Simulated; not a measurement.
# PBrFe2, PBE: a self-consistent calculation at fixed positions

Program: an electronic-structure code (development build), plane waves with its own PAW datasets. The cell is a known structure type with other elements put in, then strained and with its atoms displaced. It was generated, and needn't be a real material.

## Input

Lengths are in Å, energies in eV and positions fractional. Keys for the starting density, mixing and convergence are left out.

```yaml
crystal:
  lattice:
    - [2.026613, 3.493392, 0.017578]
    - [-1.988005, 3.471102, 0.014714]
    - [-1.996193, 1.180077, 6.560501]
  atoms:
    - { symbol: P, position: [0.507887, 0.004395, 0.505813] }
    - { symbol: Br, position: [9.9e-05, 0.003478, 0.997551] }
    - { symbol: Fe, position: [0.277077, 0.478777, 0.730644] }
    - { symbol: Fe, position: [0.791431, 0.464635, 0.283837] }
kpoints:
  mp_grid: { grid: [5, 6, 3], shift: [0.5, 0.0, 0.5] }
magnetization:
  spin_polarized: false
scf:
  occupations: { method: fermi_dirac }
  lower_state_search: "off"
hamiltonian:
  pseudopotentials: { kind: paw }
  xc: pbe
basis:
  ecutwfc: 420
```

## Result

- Free energy: -12494.9103 eV per cell, -3123.7276 eV per atom (its zero depends on the PAW datasets)
- Energy extrapolated to zero smearing: -12494.6440 eV per cell
- Valence electrons: 44
- k-points at the start of the run: 46
- Spin: not polarised

Electrons near each atom are the smooth valence density's integral over a sphere (radii in Å: P 1.39, Br 1.40, Fe 1.40). The spheres may overlap, only waves up to 11 Å⁻¹ are summed, and the values aren't ionic charges.

| Atom | Electrons |
|---|---|
| P 1 | 4.14 |
| Br 2 | 5.98 |
| Fe 3 | 14.96 |
| Fe 4 | 14.94 |

Long-wave Fourier components of the smooth valence density, as its integral over the cell times exp(-iG·r), in electrons:

| h k l | d, Å | Re | Im |
|---|---|---|---|
| 0 0 1 | 6.556 | -3.22 | 0.47 |
| 1 0 0 | 3.444 | 2.35 | -0.14 |
| 1 1 0 | 3.423 | 1.26 | 0.10 |
| 0 1 1 | 3.411 | 4.23 | 0.53 |
| 1 1 1 | 3.292 | -18.1 | 1.69 |
| 1 0 -1 | 3.287 | -18.0 | 3.97 |
| 0 0 2 | 3.278 | -17.1 | 2.01 |
| 0 1 0 | 3.261 | -18.1 | -4.39 |
| 1 0 1 | 2.857 | 24.9 | -5.69 |
| 0 1 2 | 2.835 | 24.9 | 1.72 |
| 1 1 -1 | 2.829 | 25.6 | 0.03 |
| 1 1 2 | 2.619 | 7.90 | -0.70 |
| 1 0 -2 | 2.605 | 6.95 | -0.86 |
| 0 1 -1 | 2.594 | 5.26 | 0.92 |

This state isn't known to be the ground state.
